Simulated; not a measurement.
# Se8Sr4Ge2, PBE: a self-consistent calculation at fixed positions

Program: an electronic-structure code (development build), plane waves with its own PAW datasets. The cell is strained, with displaced atoms. It was generated, and needn't be a real material.

## Input

Lengths are in Å, energies in eV and positions fractional. Keys for the starting density, mixing and convergence are left out.

```yaml
crystal:
  lattice:
    - [-10.022785, -0.106194, 0.304008]
    - [-0.163974, -5.314414, 3.840856]
    - [-0.055105, 5.039616, 3.449924]
  atoms:
    - { symbol: Se, position: [0.43297, 0.159269, 0.559947] }
    - { symbol: Se, position: [0.530304, 0.573491, 0.176247] }
    - { symbol: Se, position: [0.073271, 0.13842, 0.572025] }
    - { symbol: Se, position: [0.937466, 0.586288, 0.160307] }
    - { symbol: Sr, position: [0.744115, 0.331022, 0.715898] }
    - { symbol: Sr, position: [0.262308, 0.73469, 0.303027] }
    - { symbol: Se, position: [0.7468, 0.896841, 0.711839] }
    - { symbol: Se, position: [0.238156, 0.667962, 0.870392] }
    - { symbol: Ge, position: [0.74754, 0.783931, 0.338589] }
    - { symbol: Ge, position: [0.22326, 0.342472, 0.75452] }
    - { symbol: Se, position: [0.747899, 0.108581, 0.259964] }
    - { symbol: Se, position: [0.254993, 0.228193, 0.069608] }
    - { symbol: Sr, position: [0.003935, 0.948947, 0.996007] }
    - { symbol: Sr, position: [0.490849, 0.967421, 0.995038] }
kpoints:
  mp_grid: { grid: [2, 3, 3], shift: [0.5, 0.5, 0.0] }
magnetization:
  spin_polarized: false
scf:
  occupations: { method: fermi_dirac }
  lower_state_search: "off"
hamiltonian:
  pseudopotentials: { kind: paw }
  xc: pbe
basis:
  ecutwfc: 420
```

## Result

- Free energy: -66532.4409 eV per cell, -4752.3172 eV per atom (its zero depends on the PAW datasets)
- Energy extrapolated to zero smearing: -66532.4406 eV per cell
- Valence electrons: 196
- k-points at the start of the run: 9
- Spin: not polarised

Electrons near each atom are the smooth valence density's integral over a sphere (radii in Å: Se 1.40, Sr 1.40, Ge 1.40). The spheres may overlap, only waves up to 11 Å⁻¹ are summed, and the values aren't ionic charges.

| Atom | Electrons |
|---|---|
| Se 1 | 15.06 |
| Se 2 | 14.99 |
| Se 3 | 15.28 |
| Se 4 | 15.11 |
| Sr 5 | 8.06 |
| Sr 6 | 8.18 |
| Se 7 | 15.35 |
| Se 8 | 15.62 |
| Ge 9 | 13.36 |
| Ge 10 | 13.85 |
| Se 11 | 15.26 |
| Se 12 | 15.21 |
| Sr 13 | 8.09 |
| Sr 14 | 8.09 |

Long-wave Fourier components of the smooth valence density, as the integral over the cell of the density times exp(-iG·r), in electrons:

| h k l | d, Å | Re | Im |
|---|---|---|---|
| 1 0 0 | 10.008 | -0.08 | -4.87 |
| 0 1 0 | 6.163 | 16.0 | -4.82 |
| 0 0 1 | 5.745 | 11.4 | -7.06 |
| 1 1 0 | 5.396 | -22.5 | 20.3 |
| 0 1 -1 | 5.165 | -41.8 | 6.71 |
| 1 -1 0 | 5.111 | 23.0 | 16.7 |
| 1 0 1 | 5.064 | 26.4 | -12.4 |
| 2 0 0 | 5.004 | -37.7 | -1.31 |
| 1 0 -1 | 4.905 | -22.0 | -22.9 |
| 1 1 -1 | 4.624 | 12.4 | 7.98 |
| 1 -1 1 | 4.557 | -17.6 | 1.07 |
| 2 1 0 | 4.006 | -9.59 | -2.82 |
| 2 0 1 | 3.844 | 10.2 | -13.1 |
| 2 -1 0 | 3.774 | -2.22 | -1.27 |

This state isn't known to be the ground state.
